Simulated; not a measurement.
# BiPd3, PBE: a self-consistent calculation at fixed positions

Program: an electronic-structure code (development build), plane waves with its own PAW datasets. The cell is a known structure type with other elements put in, at an estimated volume. It was generated, and needn't be a real material.

## Input

Lengths are in Å, energies in eV and positions fractional. Keys for the starting density, mixing and convergence are left out.

```yaml
crystal:
  lattice:
    - [4.050354, 0.0, 0.0]
    - [0.0, 4.050354, 0.0]
    - [0.0, 0.0, 4.050354]
  atoms:
    - { symbol: Bi, position: [0.0, 0.0, 0.0] }
    - { symbol: Pd, position: [0.0, 0.5, 0.5] }
    - { symbol: Pd, position: [0.5, 0.0, 0.5] }
    - { symbol: Pd, position: [0.5, 0.5, 0.0] }
kpoints:
  mp_grid: { grid: [5, 5, 5], shift: [0.5, 0.5, 0.5] }
magnetization:
  spin_polarized: false
scf:
  occupations: { method: fermi_dirac }
  lower_state_search: "off"
hamiltonian:
  pseudopotentials: { kind: paw }
  xc: pbe
basis:
  ecutwfc: 420
```

## Result

- Free energy: -33315.8887 eV per cell, -8328.9722 eV per atom (its zero depends on the PAW datasets)
- Energy extrapolated to zero smearing: -33315.8366 eV per cell
- Valence electrons: 69
- k-points at the start of the run: 10
- Spin: not polarised

Electrons near each atom are the smooth valence density's integral over a sphere (radii in Å: Bi 1.40, Pd 1.40). The spheres may overlap, only waves up to 11 Å⁻¹ are summed, and the values aren't ionic charges.

| Atom | Electrons |
|---|---|
| Bi 1 | 12.98 |
| Pd 2 | 17.38 |
| Pd 3 | 17.38 |
| Pd 4 | 17.38 |

Long-wave Fourier components of the smooth valence density, as its integral over the cell times exp(-iG·r), in electrons:

| h k l | d, Å | Re | Im |
|---|---|---|---|
| 0 0 1 | 4.050 | -3.89 | 0.00 |
| 0 1 0 | 4.050 | -3.89 | 0.00 |
| 1 0 0 | 4.050 | -3.89 | 0.00 |
| 0 1 1 | 2.864 | -3.75 | 0.00 |
| 0 1 -1 | 2.864 | -3.75 | 0.00 |
| 1 0 1 | 2.864 | -3.75 | 0.00 |
| 1 0 -1 | 2.864 | -3.75 | 0.00 |
| 1 1 0 | 2.864 | -3.75 | 0.00 |
| 1 -1 0 | 2.864 | -3.75 | 0.00 |
| 1 1 1 | 2.338 | 33.1 | 0.00 |
| 1 1 -1 | 2.338 | 33.1 | 0.00 |
| 1 -1 1 | 2.338 | 33.1 | 0.00 |
| 1 -1 -1 | 2.338 | 33.1 | 0.00 |
| 0 0 2 | 2.025 | 27.1 | 0.00 |

This state isn't known to be the ground state.
